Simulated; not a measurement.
# Co4As4, PBE: a self-consistent calculation at fixed positions

Program: an electronic-structure code (development build), plane waves with its own PAW datasets. The cell is strained, with displaced atoms. It was generated, and needn't be a real material.

## Input

Lengths are in Å, energies in eV and positions fractional. Keys for the starting density, mixing and convergence are left out.

```yaml
crystal:
  lattice:
    - [5.261006, -0.001536, 0.008007]
    - [-0.001706, 5.808334, 0.021649]
    - [0.005284, 0.01287, 3.476435]
  atoms:
    - { symbol: Co, position: [0.035842, 0.165603, 0.210602] }
    - { symbol: Co, position: [0.961745, 0.808839, 0.798666] }
    - { symbol: Co, position: [0.576784, 0.650427, 0.749696] }
    - { symbol: Co, position: [0.530528, 0.299106, 0.232446] }
    - { symbol: As, position: [0.217529, 0.566642, 0.226726] }
    - { symbol: As, position: [0.848846, 0.351802, 0.753484] }
    - { symbol: As, position: [0.307973, 0.115048, 0.691178] }
    - { symbol: As, position: [0.713746, 0.901088, 0.311423] }
kpoints:
  mp_grid: { grid: [4, 3, 5], shift: [0.0, 0.0, 0.5] }
magnetization:
  spin_polarized: false
scf:
  occupations: { method: fermi_dirac }
  lower_state_search: "off"
hamiltonian:
  pseudopotentials: { kind: paw }
  xc: pbe
basis:
  ecutwfc: 420
```

## Result

- Free energy: -39928.8820 eV per cell, -4991.1102 eV per atom (its zero depends on the PAW datasets)
- Energy extrapolated to zero smearing: -39928.7840 eV per cell
- Valence electrons: 128
- k-points at the start of the run: 31
- Spin: not polarised

Electrons near each atom are the smooth valence density's integral over a sphere (radii in Å: Co 1.39, As 1.40). The spheres may overlap, only waves up to 11 Å⁻¹ are summed, and the values aren't ionic charges.

| Atom | Electrons |
|---|---|
| Co 1 | 17.59 |
| Co 2 | 17.18 |
| Co 3 | 17.15 |
| Co 4 | 17.25 |
| As 5 | 14.22 |
| As 6 | 14.60 |
| As 7 | 14.47 |
| As 8 | 14.65 |

Long-wave Fourier components of the smooth valence density, as the integral over the cell of the density times exp(-iG·r), in electrons:

| h k l | d, Å | Re | Im |
|---|---|---|---|
| 0 1 0 | 5.808 | 0.34 | -7.37 |
| 1 0 0 | 5.261 | 3.81 | 8.63 |
| 1 -1 0 | 3.900 | 22.3 | -0.02 |
| 1 1 0 | 3.898 | 1.87 | 1.47 |
| 0 0 1 | 3.476 | 2.64 | -0.01 |
| 0 1 1 | 2.993 | -25.1 | -2.77 |
| 0 1 -1 | 2.973 | 15.7 | 3.01 |
| 1 0 1 | 2.904 | -1.22 | 2.36 |
| 0 2 0 | 2.904 | -21.2 | -5.40 |
| 1 0 -1 | 2.896 | 16.8 | -4.44 |
| 2 0 0 | 2.631 | 12.1 | -6.58 |
| 1 1 1 | 2.604 | 34.5 | -3.91 |
| 1 -1 -1 | 2.599 | -23.1 | -4.73 |
| 1 -1 1 | 2.592 | 24.3 | 2.54 |

This state isn't known to be the ground state. Spin polarisation was switched off, and a magnetic state may lie much lower.
